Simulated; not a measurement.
# I6HfTl2, r2SCAN: a self-consistent calculation at fixed positions

Program: an electronic-structure code (development build), plane waves with its own PAW datasets. The cell is a known structure type with other elements put in, at an estimated volume. It was generated, and needn't be a real material.

## Input

Lengths are in Å, energies in eV and positions fractional. Keys for the starting density, mixing and convergence are left out.

```yaml
crystal:
  lattice:
    - [0.0, 5.553544, 5.553544]
    - [5.553544, 0.0, 5.553544]
    - [5.553544, 5.553544, 0.0]
  atoms:
    - { symbol: I, position: [0.7563, 0.2437, 0.2437] }
    - { symbol: I, position: [0.2437, 0.7563, 0.2437] }
    - { symbol: I, position: [0.2437, 0.7563, 0.7563] }
    - { symbol: I, position: [0.7563, 0.2437, 0.7563] }
    - { symbol: I, position: [0.2437, 0.2437, 0.7563] }
    - { symbol: I, position: [0.7563, 0.7563, 0.2437] }
    - { symbol: Hf, position: [0.0, 0.0, 0.0] }
    - { symbol: Tl, position: [0.25, 0.25, 0.25] }
    - { symbol: Tl, position: [0.75, 0.75, 0.75] }
kpoints:
  mp_grid: { grid: [3, 3, 3], shift: [0.0, 0.0, 0.0] }
magnetization:
  spin_polarized: false
scf:
  occupations: { method: fermi_dirac, width: 0.042 }
  lower_state_search: "off"
hamiltonian:
  pseudopotentials: { kind: paw }
  xc: r2scan
basis:
  ecutwfc: 500
```

## Result

- Free energy: -83825.9756 eV per cell, -9313.9973 eV per atom (its zero depends on the PAW datasets)
- Energy extrapolated to zero smearing: -83825.9756 eV per cell
- Valence electrons: 154
- k-points at the start of the run: 4
- Spin: not polarised

Electrons near each atom are the smooth valence density's integral over a sphere (radii in Å: I 1.40, Hf 1.40, Tl 1.40). The spheres may overlap, only waves up to 11 Å⁻¹ are summed, and the values aren't ionic charges.

| Atom | Electrons |
|---|---|
| I 1 | 15.20 |
| I 2 | 15.20 |
| I 3 | 15.20 |
| I 4 | 15.20 |
| I 5 | 15.20 |
| I 6 | 15.20 |
| Hf 7 | 24.06 |
| Tl 8 | 11.08 |
| Tl 9 | 11.08 |

Long-wave Fourier components of the smooth valence density, as its integral over the cell times exp(-iG·r), in electrons:

| h k l | d, Å | Re | Im |
|---|---|---|---|
| 0 0 1 | 6.413 | 26.8 | 0.00 |
| 0 1 0 | 6.413 | 26.8 | 0.00 |
| 1 0 0 | 6.413 | 26.8 | 0.00 |
| 1 1 1 | 6.413 | 26.8 | 0.00 |
| 0 1 1 | 5.553 | 30.6 | 0.00 |
| 1 0 1 | 5.553 | 30.6 | 0.00 |
| 1 1 0 | 5.553 | 30.6 | 0.00 |
| 0 1 -1 | 3.927 | 12.8 | 0.00 |
| 1 0 -1 | 3.927 | 12.8 | 0.00 |
| 1 1 2 | 3.927 | 12.8 | 0.00 |
| 1 2 1 | 3.927 | 12.8 | 0.00 |
| 1 -1 0 | 3.927 | 12.8 | 0.00 |
| 2 1 1 | 3.927 | 12.8 | 0.00 |
| 0 1 2 | 3.349 | 17.6 | 0.00 |

This state isn't known to be the ground state.
